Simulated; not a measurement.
# F6KYCs2, a composed functional: a self-consistent calculation at fixed positions

Program: an electronic-structure code (development build), plane waves with its own PAW datasets. The cell matches entry 1539460 of the Crystallography Open Database, at 0.975 times its volume per atom.

## Input

Lengths are in Å, energies in eV and positions fractional. Keys for the starting density, mixing and convergence are left out.

```yaml
crystal:
  lattice:
    - [0.0, 4.682426, 4.682426]
    - [4.682426, 0.0, 4.682426]
    - [4.682426, 4.682426, 0.0]
  atoms:
    - { symbol: F, position: [0.775, 0.225, 0.225] }
    - { symbol: F, position: [0.225, 0.775, 0.225] }
    - { symbol: F, position: [0.225, 0.775, 0.775] }
    - { symbol: F, position: [0.775, 0.225, 0.775] }
    - { symbol: F, position: [0.225, 0.225, 0.775] }
    - { symbol: F, position: [0.775, 0.775, 0.225] }
    - { symbol: K, position: [0.5, 0.5, 0.5] }
    - { symbol: "Y", position: [0.0, 0.0, 0.0] }
    - { symbol: Cs, position: [0.25, 0.25, 0.25] }
    - { symbol: Cs, position: [0.75, 0.75, 0.75] }
kpoints:
  mp_grid: { grid: [2, 2, 2], shift: [0, 0, 0] }
magnetization:
  spin_polarized: false
scf:
  occupations: { method: cold, width: 0.0161 }
hamiltonian:
  pseudopotentials: { kind: paw }
  xc: { exchange: pbe, correlation: pbe, exx: { coeff: 0.212 } }
basis:
  ecutwfc: 420
```

## Result

The hybrid ran on the mesh above. Its free energy and density were then corrected to a 4×4×4 mesh, by adding the change that a PBE run showed between the two meshes.

- Free energy: -21604.0971 eV per cell, -2160.4097 eV per atom (its zero depends on the PAW datasets)
- Valence electrons: 80
- k-points at the start of the run: 3
- Spin: not polarised

Electrons near each atom are the smooth valence density's integral over a sphere (radii in Å: F 0.96, K 1.40, Y 1.40, Cs 1.40). The spheres may overlap, only waves up to 11 Å⁻¹ are summed, and the values aren't ionic charges.

| Atom | Electrons |
|---|---|
| F 1 | 6.76 |
| F 2 | 6.76 |
| F 3 | 6.76 |
| F 4 | 6.76 |
| F 5 | 6.76 |
| F 6 | 6.76 |
| K 7 | 7.89 |
| Y 8 | 9.31 |
| Cs 9 | 6.69 |
| Cs 10 | 6.69 |

Long-wave Fourier components of the smooth valence density, as its integral over the cell times exp(-iG·r), in electrons:

| h k l | d, Å | Re | Im |
|---|---|---|---|
| 0 0 1 | 5.407 | 7.23 | 0.00 |
| 0 1 0 | 5.407 | 7.23 | 0.00 |
| 1 0 0 | 5.407 | 7.23 | 0.00 |
| 1 1 1 | 5.407 | 7.23 | 0.00 |
| 0 1 1 | 4.682 | 17.1 | 0.00 |
| 1 0 1 | 4.682 | 17.1 | 0.00 |
| 1 1 0 | 4.682 | 17.1 | 0.00 |
| 0 1 -1 | 3.311 | 7.98 | 0.00 |
| 1 0 -1 | 3.311 | 7.98 | 0.00 |
| 1 1 2 | 3.311 | 7.98 | 0.00 |
| 1 -1 0 | 3.311 | 7.98 | 0.00 |
| 1 2 1 | 3.311 | 7.98 | 0.00 |
| 2 1 1 | 3.311 | 7.98 | 0.00 |
| 0 1 2 | 2.824 | -1.38 | 0.00 |

This state isn't known to be the ground state.
